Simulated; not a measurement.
# Sb2Na2F12, PBE: a self-consistent calculation at fixed positions

Program: an electronic-structure code (development build), plane waves with its own PAW datasets. The cell is a slab in vacuum. It was generated, and needn't be a real material.

## Input

Lengths are in Å, energies in eV and positions fractional. Keys for the starting density, mixing and convergence are left out.

```yaml
crystal:
  lattice:
    - [5.786388, 0.0, 0.0]
    - [2.890319, -4.803041, 0.0]
    - [0.0, 0.0, 20.144494]
  atoms:
    - { symbol: Sb, position: [0.29683, 0.278282, 0.206853] }
    - { symbol: Sb, position: [0.635013, 0.587926, 0.441183] }
    - { symbol: Na, position: [0.624551, 0.627158, 0.090411] }
    - { symbol: Na, position: [0.962231, 0.928603, 0.324281] }
    - { symbol: F, position: [0.448918, 0.426573, 0.155446] }
    - { symbol: F, position: [0.777587, 0.747141, 0.38831] }
    - { symbol: F, position: [0.261052, 0.810145, 0.026469] }
    - { symbol: F, position: [0.597106, 0.117386, 0.262232] }
    - { symbol: F, position: [0.802716, 0.817923, 0.026612] }
    - { symbol: F, position: [0.143619, 0.129617, 0.259669] }
    - { symbol: F, position: [0.000569, 0.427797, 0.154671] }
    - { symbol: F, position: [0.329532, 0.742169, 0.388968] }
    - { symbol: F, position: [0.822154, 0.256302, 0.025653] }
    - { symbol: F, position: [0.141731, 0.568118, 0.260056] }
    - { symbol: F, position: [0.450139, 0.980157, 0.154412] }
    - { symbol: F, position: [0.780326, 0.288365, 0.387398] }
kpoints:
  mp_grid: { grid: [4, 4, 1], shift: [0.5, 0.5, 0.0] }
magnetization:
  spin_polarized: false
scf:
  occupations: { method: fermi_dirac }
  lower_state_search: "off"
hamiltonian:
  pseudopotentials: { kind: paw }
  xc: pbe
basis:
  ecutwfc: 420
```

## Result

- Free energy: -25637.4223 eV per cell, -1602.3389 eV per atom (its zero depends on the PAW datasets)
- Energy extrapolated to zero smearing: -25637.2184 eV per cell
- Valence electrons: 132
- k-points at the start of the run: 8
- Spin: not polarised

Electrons near each atom are the smooth valence density's integral over a sphere (radii in Å: Sb 1.40, Na 1.40, F 0.96). The spheres may overlap, only waves up to 11 Å⁻¹ are summed, and the values aren't ionic charges.

| Atom | Electrons |
|---|---|
| Sb 1 | 15.53 |
| Sb 2 | 14.02 |
| Na 3 | 8.51 |
| Na 4 | 8.52 |
| F 5 | 6.80 |
| F 6 | 6.78 |
| F 7 | 6.38 |
| F 8 | 6.80 |
| F 9 | 6.38 |
| F 10 | 6.81 |
| F 11 | 6.81 |
| F 12 | 6.77 |
| F 13 | 6.38 |
| F 14 | 6.87 |
| F 15 | 6.83 |
| F 16 | 6.80 |

Long-wave Fourier components of the smooth valence density, as its integral over the cell times exp(-iG·r), in electrons:

| h k l | d, Å | Re | Im |
|---|---|---|---|
| 0 0 1 | 20.145 | 9.22 | -87.3 |
| 0 0 2 | 10.072 | -8.25 | -1.40 |
| 0 0 3 | 6.715 | 4.47 | -20.8 |
| 0 0 4 | 5.036 | 0.78 | 11.2 |
| 1 0 0 | 4.958 | -8.32 | 7.01 |
| 1 1 0 | 4.955 | -1.36 | -9.81 |
| 1 0 1 | 4.814 | -7.20 | -5.21 |
| 1 0 -1 | 4.814 | 7.03 | -13.1 |
| 1 1 1 | 4.812 | -5.07 | 13.4 |
| 1 1 -1 | 4.812 | -11.7 | -4.73 |
| 0 1 0 | 4.803 | -9.25 | 4.44 |
| 0 1 1 | 4.672 | -3.87 | -4.01 |
| 0 1 -1 | 4.672 | 11.8 | -11.0 |
| 1 0 2 | 4.448 | -21.7 | 40.9 |

This state isn't known to be the ground state.
